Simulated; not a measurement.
# F6Na2Cu2, a composed functional: a self-consistent calculation at fixed positions

Program: an electronic-structure code (development build), plane waves with its own PAW datasets. The cell is a known structure type with other elements put in, at an estimated volume. It was generated, and needn't be a real material.

## Input

Lengths are in Å, energies in eV and positions fractional. Keys for the starting density, mixing and convergence are left out.

```yaml
crystal:
  lattice:
    - [3.09260826, 0.0, 0.0]
    - [1.54630413, -5.13957906, 0.0]
    - [0.0, 0.0, -7.56419869]
  atoms:
    - { symbol: F, position: [0.9251, 0.1498, 0.75] }
    - { symbol: F, position: [0.0749, 0.8502, 0.25] }
    - { symbol: F, position: [0.6245, 0.751, 0.9431] }
    - { symbol: F, position: [0.3755, 0.249, 0.4431] }
    - { symbol: F, position: [0.3755, 0.249, 0.0569] }
    - { symbol: F, position: [0.6245, 0.751, 0.5569] }
    - { symbol: Na, position: [0.2558, 0.4884, 0.75] }
    - { symbol: Na, position: [0.7442, 0.5116, 0.25] }
    - { symbol: Cu, position: [0.0, 0.0, 0.0] }
    - { symbol: Cu, position: [0.0, 0.0, 0.5] }
kpoints:
  mp_grid: { grid: [6, 4, 3], shift: [0.5, 0.0, 0.0] }
magnetization:
  spin_polarized: false
scf:
  occupations: { method: fermi_dirac }
  lower_state_search: "off"
hamiltonian:
  pseudopotentials: { kind: paw }
  xc:
    exchange: { pbe: { weight: 1.0, kappa: 0.662, mu: 0.167 } }
    correlation: pbe
basis:
  ecutwfc: 420
```

## Result

- Free energy: -20981.2645 eV per cell, -2098.1265 eV per atom (its zero depends on the PAW datasets)
- Energy extrapolated to zero smearing: -20981.1219 eV per cell
- Valence electrons: 98
- k-points at the start of the run: 24
- Spin: not polarised

Electrons near each atom are the smooth valence density's integral over a sphere (radii in Å: F 0.96, Na 1.40, Cu 1.40). The spheres may overlap, only waves up to 11 Å⁻¹ are summed, and the values aren't ionic charges.

| Atom | Electrons |
|---|---|
| F 1 | 6.70 |
| F 2 | 6.70 |
| F 3 | 6.68 |
| F 4 | 6.68 |
| F 5 | 6.68 |
| F 6 | 6.68 |
| Na 7 | 8.27 |
| Na 8 | 8.27 |
| Cu 9 | 18.60 |
| Cu 10 | 18.60 |

Long-wave Fourier components of the smooth valence density, as the integral over the cell of the density times exp(-iG·r), in electrons:

| h k l | d, Å | Re | Im |
|---|---|---|---|
| 0 1 0 | 5.140 | 26.1 | 0.00 |
| 0 1 1 | 4.251 | 2.47 | 0.00 |
| 0 1 -1 | 4.251 | -2.47 | 0.00 |
| 0 0 2 | 3.782 | 23.0 | 0.00 |
| 0 1 2 | 3.046 | 35.9 | 0.00 |
| 0 1 -2 | 3.046 | 35.9 | 0.00 |
| 1 0 0 | 2.962 | 22.3 | 0.00 |
| 1 1 0 | 2.962 | 22.3 | 0.00 |
| 1 0 1 | 2.758 | 2.95 | 0.00 |
| 1 0 -1 | 2.758 | -2.95 | 0.00 |
| 1 1 1 | 2.758 | -2.95 | 0.00 |
| 1 1 -1 | 2.758 | 2.95 | 0.00 |
| 0 2 0 | 2.570 | 16.1 | 0.00 |
| 0 2 1 | 2.433 | 7.20 | 0.00 |

This state isn't known to be the ground state.
